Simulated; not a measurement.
# Ag2Se4Al2, a composed functional: a self-consistent calculation at fixed positions

Program: an electronic-structure code (development build), plane waves with its own PAW datasets. The cell is a slab in vacuum. It was generated, and needn't be a real material.

## Input

Lengths are in Å, energies in eV and positions fractional. Keys for the starting density, mixing and convergence are left out.

```yaml
crystal:
  lattice:
    - [5.970371, 0.0, 0.0]
    - [0.006701, 5.96116, 0.0]
    - [0.0, 0.0, 21.05276641]
  atoms:
    - { symbol: Ag, position: [0.190777, 0.186196, 0.46442463] }
    - { symbol: Ag, position: [0.179466, 0.703285, 0.59625259] }
    - { symbol: Se, position: [0.443185, 0.464373, 0.40504802] }
    - { symbol: Se, position: [0.92243, 0.426162, 0.53059117] }
    - { symbol: Se, position: [0.94914, 0.922739, 0.40374742] }
    - { symbol: Se, position: [0.447181, 0.94218, 0.52939365] }
    - { symbol: Al, position: [0.688832, 0.676755, 0.46312317] }
    - { symbol: Al, position: [0.675916, 0.188761, 0.59322014] }
kpoints:
  mp_grid: { grid: [3, 3, 1], shift: [0.0, 0.5, 0.0] }
magnetization:
  spin_polarized: false
scf:
  occupations: { method: fermi_dirac, width: 0.0124 }
  lower_state_search: "off"
hamiltonian:
  pseudopotentials: { kind: paw }
  xc: { exchange: { rpw86: 0.4, pbe: 0.6 }, correlation: pbe }
efield:
  axis: 3
  dipole_correction: true
  amplitude: 0.214
basis:
  ecutwfc: 420
```

## Result

- Free energy: -38231.3469 eV per cell, -4778.9184 eV per atom (its zero depends on the PAW datasets)
- Energy extrapolated to zero smearing: -38231.3426 eV per cell
- Valence electrons: 108
- k-points at the start of the run: 5
- Spin: not polarised

Electrons near each atom are the smooth valence density's integral over a sphere (radii in Å: Ag 1.40, Se 1.40, Al 1.40). The spheres may overlap, only waves up to 11 Å⁻¹ are summed, and the values aren't ionic charges.

| Atom | Electrons |
|---|---|
| Ag 1 | 18.18 |
| Ag 2 | 17.91 |
| Se 3 | 14.96 |
| Se 4 | 15.11 |
| Se 5 | 14.88 |
| Se 6 | 15.13 |
| Al 7 | 2.19 |
| Al 8 | 1.87 |

Long-wave Fourier components of the smooth valence density, as its integral over the cell times exp(-iG·r), in electrons:

| h k l | d, Å | Re | Im |
|---|---|---|---|
| 0 0 1 | 21.053 | -96.3 | -4.69 |
| 0 0 2 | 10.526 | 66.0 | 7.18 |
| 0 0 3 | 7.018 | -28.8 | -6.16 |
| 1 0 0 | 5.970 | 11.1 | -26.0 |
| 0 1 0 | 5.961 | 0.84 | 2.75 |
| 1 0 1 | 5.744 | -5.75 | 25.3 |
| 1 0 -1 | 5.744 | -13.6 | 20.9 |
| 0 1 1 | 5.736 | -10.5 | -2.89 |
| 0 1 -1 | 5.736 | 7.28 | 3.05 |
| 0 0 4 | 5.263 | -2.47 | 1.74 |
| 1 0 2 | 5.193 | 0.71 | -18.7 |
| 1 0 -2 | 5.193 | 11.3 | -12.3 |
| 0 1 2 | 5.187 | 18.9 | -2.13 |
| 0 1 -2 | 5.187 | -11.7 | -12.4 |

This state isn't known to be the ground state.
